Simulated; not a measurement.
# As4N6Na2, LDA: a self-consistent calculation at fixed positions

Program: an electronic-structure code (development build), plane waves with its own PAW datasets. The cell is a known structure type with other elements put in, then strained and with its atoms displaced. It was generated, and needn't be a real material.

## Input

Lengths are in Å, energies in eV and positions fractional. Keys for the starting density, mixing and convergence are left out.

```yaml
crystal:
  lattice:
    - [4.86447, 2.800237, -0.054143]
    - [4.908776, -2.876479, -0.037111]
    - [0.047015, 0.015101, -5.027999]
  atoms:
    - { symbol: As, position: [0.046278, 0.315442, 0.005372] }
    - { symbol: As, position: [0.999515, 0.642221, 0.502511] }
    - { symbol: As, position: [0.697996, 0.968992, 0.000376] }
    - { symbol: As, position: [0.330328, 0.017252, 0.502569] }
    - { symbol: "N", position: [0.091825, 0.355635, 0.633408] }
    - { symbol: "N", position: [0.920512, 0.614765, 0.154001] }
    - { symbol: "N", position: [0.623148, 0.903374, 0.601757] }
    - { symbol: "N", position: [0.359917, 0.079344, 0.127908] }
    - { symbol: "N", position: [0.156409, 0.844448, 0.535274] }
    - { symbol: "N", position: [0.809502, 0.220651, 0.987949] }
    - { symbol: Na, position: [0.326166, 0.687438, 0.038478] }
    - { symbol: Na, position: [0.65965, 0.339537, 0.516214] }
kpoints:
  mp_grid: { grid: [4, 4, 4], shift: [0.5, 0.5, 0.0] }
magnetization:
  spin_polarized: false
scf:
  occupations: { method: fermi_dirac }
  lower_state_search: "off"
hamiltonian:
  pseudopotentials: { kind: paw }
  xc: lda
basis:
  ecutwfc: 420
```

## Result

- Free energy: -24259.8318 eV per cell, -2021.6527 eV per atom (its zero depends on the PAW datasets)
- Energy extrapolated to zero smearing: -24259.7797 eV per cell
- Valence electrons: 108
- k-points at the start of the run: 32
- Spin: not polarised

Electrons near each atom are the smooth valence density's integral over a sphere (radii in Å: As 1.40, N 1.02, Na 1.40). The spheres may overlap, only waves up to 11 Å⁻¹ are summed, and the values aren't ionic charges.

| Atom | Electrons |
|---|---|
| As 1 | 16.46 |
| As 2 | 16.15 |
| As 3 | 15.17 |
| As 4 | 16.58 |
| N 5 | 5.47 |
| N 6 | 5.32 |
| N 7 | 5.45 |
| N 8 | 5.30 |
| N 9 | 5.17 |
| N 10 | 5.18 |
| Na 11 | 8.40 |
| Na 12 | 8.36 |

Long-wave Fourier components of the smooth valence density, as its integral over the cell times exp(-iG·r), in electrons:

| h k l | d, Å | Re | Im |
|---|---|---|---|
| 0 0 1 | 5.027 | -1.01 | -0.65 |
| 0 1 0 | 4.942 | 9.68 | -0.79 |
| 1 1 0 | 4.886 | -21.7 | -2.00 |
| 1 0 0 | 4.875 | 12.3 | -2.97 |
| 1 1 1 | 3.537 | 1.22 | 0.99 |
| 0 1 1 | 3.531 | 4.76 | -8.26 |
| 1 0 1 | 3.526 | -0.83 | 10.2 |
| 0 1 -1 | 3.517 | -1.16 | -10.5 |
| 1 0 -1 | 3.474 | 3.83 | 9.20 |
| 1 1 -1 | 3.471 | 1.54 | -0.81 |
| 1 2 0 | 2.844 | -25.7 | -1.21 |
| 1 -1 0 | 2.838 | -25.9 | 0.74 |
| 2 1 0 | 2.806 | -31.1 | 4.04 |
| 0 0 2 | 2.514 | 51.4 | -17.6 |

This state isn't known to be the ground state.
